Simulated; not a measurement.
# SZn, a composed functional: a self-consistent calculation at fixed positions

Program: an electronic-structure code (development build), plane waves with its own PAW datasets. The cell is a known structure type with other elements put in, at an estimated volume. It was generated, and needn't be a real material.

## Input

Lengths are in Å, energies in eV and positions fractional. Keys for the starting density, mixing and convergence are left out.

```yaml
crystal:
  lattice:
    - [0.0, 2.641131, 2.641131]
    - [2.641131, 0.0, 2.641131]
    - [2.641131, 2.641131, 0.0]
  atoms:
    - { symbol: S, position: [0.5, 0.5, 0.5] }
    - { symbol: Zn, position: [0.0, 0.0, 0.0] }
kpoints:
  mp_grid: { grid: [6, 6, 6], shift: [0.0, 0.0, 0.0] }
magnetization:
  spin_polarized: false
scf:
  occupations: { method: fermi_dirac, width: 0.0311 }
  lower_state_search: "off"
hamiltonian:
  pseudopotentials: { kind: paw }
  xc:
    exchange: { pbe: { weight: 1.0, kappa: 0.829, mu: 0.267 } }
    correlation: lyp
basis:
  ecutwfc: 420
```

## Result

- Free energy: -4253.4349 eV per cell, -2126.7174 eV per atom (its zero depends on the PAW datasets)
- Energy extrapolated to zero smearing: -4253.4338 eV per cell
- Valence electrons: 18
- k-points at the start of the run: 16
- Spin: not polarised

Electrons near each atom are the smooth valence density's integral over a sphere (radii in Å: S 1.32, Zn 1.40). The spheres may overlap, only waves up to 11 Å⁻¹ are summed, and the values aren't ionic charges.

| Atom | Electrons |
|---|---|
| S 1 | 5.33 |
| Zn 2 | 11.04 |

Long-wave Fourier components of the smooth valence density, as its integral over the cell times exp(-iG·r), in electrons:

| h k l | d, Å | Re | Im |
|---|---|---|---|
| 0 1 0 | 3.050 | 5.71 | 0.00 |
| 1 0 0 | 3.050 | 5.71 | 0.00 |
| 0 0 1 | 3.050 | 5.71 | 0.00 |
| 1 1 1 | 3.050 | 5.71 | 0.00 |
| 0 1 1 | 2.641 | 9.87 | 0.00 |
| 1 0 1 | 2.641 | 9.87 | 0.00 |
| 1 1 0 | 2.641 | 9.87 | 0.00 |
| 1 -1 0 | 1.868 | 6.62 | 0.00 |
| 1 2 1 | 1.868 | 6.62 | 0.00 |
| 2 1 1 | 1.868 | 6.62 | 0.00 |
| 0 1 -1 | 1.868 | 6.62 | 0.00 |
| 1 0 -1 | 1.868 | 6.62 | 0.00 |
| 1 1 2 | 1.868 | 6.62 | 0.00 |
| 1 -1 1 | 1.593 | 5.15 | 0.00 |

This state isn't known to be the ground state.
